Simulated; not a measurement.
# TiCs2Cl6, r2SCAN: a self-consistent calculation at fixed positions

Program: an electronic-structure code (development build), plane waves with its own PAW datasets. The cell matches entry 1010194 of the Crystallography Open Database, at 1.035 times its volume per atom.

## Input

Lengths are in Å, energies in eV and positions fractional. Keys for the starting density, mixing and convergence are left out.

```yaml
crystal:
  lattice:
    - [0.0, 5.16837853, 5.16837853]
    - [5.16837853, 0.0, 5.16837853]
    - [5.16837853, 5.16837853, 0.0]
  atoms:
    - { symbol: Ti, position: [0.0, 0.0, 0.0] }
    - { symbol: Cs, position: [0.25, 0.25, 0.25] }
    - { symbol: Cs, position: [0.75, 0.75, 0.75] }
    - { symbol: Cl, position: [0.77, 0.23, 0.23] }
    - { symbol: Cl, position: [0.23, 0.77, 0.23] }
    - { symbol: Cl, position: [0.23, 0.77, 0.77] }
    - { symbol: Cl, position: [0.77, 0.23, 0.77] }
    - { symbol: Cl, position: [0.23, 0.23, 0.77] }
    - { symbol: Cl, position: [0.77, 0.77, 0.23] }
kpoints:
  mp_grid: { grid: [3, 3, 3], shift: [0.0, 0.0, 0.0] }
magnetization:
  spin_polarized: false
scf:
  occupations: { method: fermi_dirac }
  lower_state_search: "off"
hamiltonian:
  pseudopotentials: { kind: paw }
  xc: r2scan
basis:
  ecutwfc: 500
```

## Result

- Free energy: -20396.7468 eV per cell, -2266.3052 eV per atom (its zero depends on the PAW datasets)
- Energy extrapolated to zero smearing: -20396.7468 eV per cell
- Valence electrons: 72
- k-points at the start of the run: 4
- Spin: not polarised

Electrons near each atom are the smooth valence density's integral over a sphere (radii in Å: Ti 1.40, Cs 1.40, Cl 1.28). The spheres may overlap, only waves up to 11 Å⁻¹ are summed, and the values aren't ionic charges.

| Atom | Electrons |
|---|---|
| Ti 1 | 10.88 |
| Cs 2 | 6.68 |
| Cs 3 | 6.68 |
| Cl 4 | 6.23 |
| Cl 5 | 6.23 |
| Cl 6 | 6.23 |
| Cl 7 | 6.23 |
| Cl 8 | 6.23 |
| Cl 9 | 6.23 |

Long-wave Fourier components of the smooth valence density, as its integral over the cell times exp(-iG·r), in electrons:

| h k l | d, Å | Re | Im |
|---|---|---|---|
| 0 0 1 | 5.968 | 14.5 | 0.00 |
| 0 1 0 | 5.968 | 14.5 | 0.00 |
| 1 0 0 | 5.968 | 14.5 | 0.00 |
| 1 1 1 | 5.968 | 14.5 | 0.00 |
| 0 1 1 | 5.168 | 9.31 | 0.00 |
| 1 0 1 | 5.168 | 9.31 | 0.00 |
| 1 1 0 | 5.168 | 9.31 | 0.00 |
| 0 1 -1 | 3.655 | 8.07 | 0.00 |
| 1 0 -1 | 3.655 | 8.07 | 0.00 |
| 1 1 2 | 3.655 | 8.07 | 0.00 |
| 1 2 1 | 3.655 | 8.07 | 0.00 |
| 1 -1 0 | 3.655 | 8.07 | 0.00 |
| 2 1 1 | 3.655 | 8.07 | 0.00 |
| 0 1 2 | 3.117 | 6.36 | 0.00 |

This state isn't known to be the ground state.
